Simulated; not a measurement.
# Bi2Ba2S8B2, r2SCAN: a self-consistent calculation at fixed positions

Program: an electronic-structure code (development build), plane waves with its own PAW datasets. The cell matches entry 4316058 of the Crystallography Open Database, at 1.036 times its volume per atom.

## Input

Lengths are in Å, energies in eV and positions fractional. Keys for the starting density, mixing and convergence are left out.

```yaml
crystal:
  lattice:
    - [0.0, 6.320197, 0.0]
    - [7.583892, -3.160098, 0.0]
    - [1.538626, 0.0, -7.49292]
  atoms:
    - { symbol: Bi, position: [0.4535, 0.907, 0.2573] }
    - { symbol: Bi, position: [0.5465, 0.093, 0.7427] }
    - { symbol: Ba, position: [0.81908, 0.63816, 0.69226] }
    - { symbol: Ba, position: [0.18092, 0.36184, 0.30774] }
    - { symbol: S, position: [0.3411, 0.6822, 0.5497] }
    - { symbol: S, position: [0.6589, 0.3178, 0.4503] }
    - { symbol: S, position: [0.9657, 0.9314, 0.3195] }
    - { symbol: S, position: [0.0343, 0.0686, 0.6805] }
    - { symbol: S, position: [0.61098, 0.71916, 0.0688] }
    - { symbol: S, position: [0.89182, 0.28084, 0.9312] }
    - { symbol: S, position: [0.38902, 0.28084, 0.9312] }
    - { symbol: S, position: [0.10818, 0.71916, 0.0688] }
    - { symbol: B, position: [0.8969, 0.7938, 0.1556] }
    - { symbol: B, position: [0.1031, 0.2062, 0.8444] }
kpoints:
  mp_grid: { grid: [3, 3, 3], shift: [0.0, 0.0, 0.0] }
magnetization:
  spin_polarized: false
scf:
  occupations: { method: gaussian, width: 0.1776 }
  lower_state_search: "off"
hamiltonian:
  pseudopotentials: { kind: paw }
  xc: r2scan
basis:
  ecutwfc: 500
```

## Result

- Free energy: -44326.1233 eV per cell, -3166.1517 eV per atom (its zero depends on the PAW datasets)
- Energy extrapolated to zero smearing: -44326.1233 eV per cell
- Valence electrons: 104
- k-points at the start of the run: 10
- Spin: not polarised

Electrons near each atom are the smooth valence density's integral over a sphere (radii in Å: Bi 1.40, Ba 1.40, S 1.32, B 1.15). The spheres may overlap, only waves up to 11 Å⁻¹ are summed, and the values aren't ionic charges.

| Atom | Electrons |
|---|---|
| Bi 1 | 12.64 |
| Bi 2 | 12.64 |
| Ba 3 | 7.30 |
| Ba 4 | 7.30 |
| S 5 | 5.28 |
| S 6 | 5.28 |
| S 7 | 5.53 |
| S 8 | 5.53 |
| S 9 | 5.48 |
| S 10 | 5.48 |
| S 11 | 5.48 |
| S 12 | 5.48 |
| B 13 | 3.28 |
| B 14 | 3.28 |

Long-wave Fourier components of the smooth valence density, as the integral over the cell of the density times exp(-iG·r), in electrons:

| h k l | d, Å | Re | Im |
|---|---|---|---|
| 0 0 1 | 7.493 | 0.50 | 0.00 |
| 0 1 0 | 7.429 | 14.1 | 0.00 |
| 0 1 1 | 5.902 | 15.9 | 0.00 |
| 1 -1 0 | 5.816 | -9.28 | 0.00 |
| 1 0 0 | 5.816 | -9.28 | 0.00 |
| 0 1 -1 | 4.814 | -15.2 | 0.00 |
| 1 0 1 | 4.780 | -8.55 | 0.00 |
| 1 -1 -1 | 4.780 | -8.55 | 0.00 |
| 1 0 -1 | 4.428 | 12.0 | 0.00 |
| 1 -1 1 | 4.428 | 12.0 | 0.00 |
| 1 1 0 | 3.898 | -10.1 | 0.00 |
| 1 -2 0 | 3.898 | -10.1 | 0.00 |
| 0 0 2 | 3.747 | -16.8 | 0.00 |
| 0 2 0 | 3.714 | -10.2 | 0.00 |

This state isn't known to be the ground state.
